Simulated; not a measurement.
# N2C4H8Sr2I2, PBE: a self-consistent calculation at fixed positions

Program: an electronic-structure code (development build), plane waves with its own PAW datasets. The cell is a stack of two films. It was generated, and needn't be a real material.

## Input

Lengths are in Å, energies in eV and positions fractional. Keys for the starting density, mixing and convergence are left out.

```yaml
crystal:
  lattice:
    - [4.338152, -0.099583, 0.015595]
    - [0.192793, -8.381942, -0.010916]
    - [0.034444, 0.012454, 9.453897]
  atoms:
    - { symbol: "N", position: [0.872354, 0.595019, 0.136589] }
    - { symbol: "N", position: [0.765796, 0.090751, 0.185757] }
    - { symbol: C, position: [0.327646, 0.817202, 0.39634] }
    - { symbol: C, position: [0.466973, 0.314463, 0.333769] }
    - { symbol: C, position: [0.01199, 0.692046, 0.071263] }
    - { symbol: C, position: [0.638084, 0.189727, 0.253381] }
    - { symbol: H, position: [0.487433, 0.774737, 0.321674] }
    - { symbol: H, position: [0.153143, 0.269905, 0.005453] }
    - { symbol: H, position: [0.338642, 0.886844, 0.055327] }
    - { symbol: H, position: [0.29625, 0.389672, 0.269636] }
    - { symbol: H, position: [0.157932, 0.890725, 0.341537] }
    - { symbol: H, position: [0.646752, 0.398948, 0.38981] }
    - { symbol: Sr, position: [0.456503, 0.083164, 0.838118] }
    - { symbol: Sr, position: [0.953082, 0.682571, 0.586185] }
    - { symbol: H, position: [0.464178, 0.881, 0.587333] }
    - { symbol: H, position: [0.956256, 0.88342, 0.843785] }
    - { symbol: I, position: [0.457526, 0.583085, 0.839898] }
    - { symbol: I, position: [0.964577, 0.177827, 0.59079] }
kpoints:
  mp_grid: { grid: [4, 2, 2], shift: [0.0, 0.0, 0.0] }
magnetization:
  spin_polarized: false
scf:
  occupations: { method: fermi_dirac }
  lower_state_search: "off"
hamiltonian:
  pseudopotentials: { kind: paw }
  xc: pbe
basis:
  ecutwfc: 420
```

## Result

- Free energy: -24003.8153 eV per cell, -1333.5453 eV per atom (its zero depends on the PAW datasets)
- Energy extrapolated to zero smearing: -24003.6718 eV per cell
- Valence electrons: 88
- k-points at the start of the run: 12
- Spin: not polarised

Electrons near each atom are the smooth valence density's integral over a sphere (radii in Å: N 1.02, C 1.06, H 0.66, Sr 1.40, I 1.40). The spheres may overlap, only waves up to 11 Å⁻¹ are summed, and the values aren't ionic charges.

| Atom | Electrons |
|---|---|
| N 1 | 5.13 |
| N 2 | 5.22 |
| C 3 | 3.92 |
| C 4 | 4.12 |
| C 5 | 4.23 |
| C 6 | 4.85 |
| H 7 | 0.93 |
| H 8 | 0.51 |
| H 9 | 0.42 |
| H 10 | 0.80 |
| H 11 | 0.87 |
| H 12 | 0.74 |
| Sr 13 | 7.94 |
| Sr 14 | 7.96 |
| H 15 | 0.51 |
| H 16 | 0.55 |
| I 17 | 15.03 |
| I 18 | 15.08 |

Long-wave Fourier components of the smooth valence density, as its integral over the cell times exp(-iG·r), in electrons:

| h k l | d, Å | Re | Im |
|---|---|---|---|
| 0 0 1 | 9.454 | -4.43 | 13.1 |
| 0 1 0 | 8.375 | -1.18 | -1.26 |
| 0 1 -1 | 6.278 | -5.52 | 12.3 |
| 0 1 1 | 6.260 | -10.9 | 5.85 |
| 0 0 2 | 4.727 | -5.52 | -2.13 |
| 1 0 0 | 4.335 | -0.70 | 3.11 |
| 0 2 0 | 4.188 | -8.48 | -33.1 |
| 0 1 -2 | 4.122 | 7.29 | 9.87 |
| 0 1 2 | 4.111 | -4.64 | -2.89 |
| 1 0 1 | 3.951 | -9.15 | -4.42 |
| 1 0 -1 | 3.929 | -21.7 | 1.20 |
| 1 1 0 | 3.924 | 12.0 | -0.25 |
| 0 2 -1 | 3.833 | 0.22 | -10.0 |
| 0 2 1 | 3.825 | 32.3 | 0.02 |

This state isn't known to be the ground state.
